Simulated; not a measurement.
# PdCoO2, r2SCAN +U: a self-consistent calculation at fixed positions

Program: an electronic-structure code (development build), plane waves with its own PAW datasets. The cell is strained, with displaced atoms. It was generated, and needn't be a real material.

## Input

Lengths are in Å, energies in eV and positions fractional. Keys for the starting density, mixing and convergence are left out.

```yaml
crystal:
  lattice:
    - [1.46925, 2.422478, -0.048666]
    - [-1.390585, 2.377061, 0.011178]
    - [-0.151589, -1.645188, 6.025909]
  atoms:
    - { symbol: Pd, position: [0.006505, 0.079173, 0.008821] }
    - { symbol: Co, position: [0.474757, 0.500813, 0.488366] }
    - { symbol: O, position: [0.07358, 0.113985, 0.328034] }
    - { symbol: O, position: [0.915289, 0.921034, 0.67808] }
kpoints:
  mp_grid: { grid: [7, 7, 3], shift: [0.0, 0.0, 0.5] }
magnetization:
  spin_polarized: true
scf:
  occupations: { method: fermi_dirac }
hamiltonian:
  pseudopotentials: { kind: paw }
  xc: r2scan
  hubbard:
    projectors: all-electron-ortho-atomic
    sites:
      - { species: Co, l: d, u_eff: 4.17 }
      - { species: Pd, l: d, u_eff: 1.05 }
basis:
  ecutwfc: 500
```

## Result

- Free energy: -13250.6871 eV per cell, -3312.6718 eV per atom (its zero depends on the PAW datasets)
- Energy extrapolated to zero smearing: -13250.6695 eV per cell
- Valence electrons: 47
- k-points at the start of the run: 74
- Spin: collinear
- Total spin moment of the cell: about 0.1 μB

Electrons near each atom are the smooth valence density's integral over a sphere (radii in Å: Pd 1.40, Co 1.39, O 0.95). The spheres may overlap, only waves up to 11 Å⁻¹ are summed, and the values aren't ionic charges. The spin moments are the program's own, from other spheres that don't overlap.

| Atom | Electrons | Spin moment, μB |
|---|---|---|
| Pd 1 | 17.53 | 0.05 |
| Co 2 | 17.66 | 0.01 |
| O 3 | 5.84 | 0.00 |
| O 4 | 5.74 | 0.00 |

Long-wave Fourier components of the smooth valence density, as its integral over the cell times exp(-iG·r), in electrons:

| h k l | d, Å | Re | Im |
|---|---|---|---|
| 0 0 1 | 6.009 | -4.55 | -1.88 |
| 0 0 2 | 3.005 | 18.7 | 0.69 |
| 1 0 0 | 2.452 | 5.25 | -1.93 |
| 1 0 -1 | 2.427 | 20.6 | 1.11 |
| 0 1 0 | 2.408 | 3.37 | -5.11 |
| 1 1 -1 | 2.382 | 1.70 | -5.40 |
| 0 1 -1 | 2.322 | 19.8 | -4.75 |
| 1 1 0 | 2.310 | 21.4 | -3.20 |
| 0 1 1 | 2.158 | 11.3 | -2.88 |
| 1 0 1 | 2.140 | 12.5 | 1.45 |
| 1 1 -2 | 2.130 | 11.0 | -3.04 |
| 1 0 -2 | 2.092 | -7.75 | 0.01 |
| 0 0 3 | 2.003 | 4.18 | -3.73 |
| 0 1 -2 | 1.984 | -8.14 | -0.94 |

This state isn't known to be the ground state.
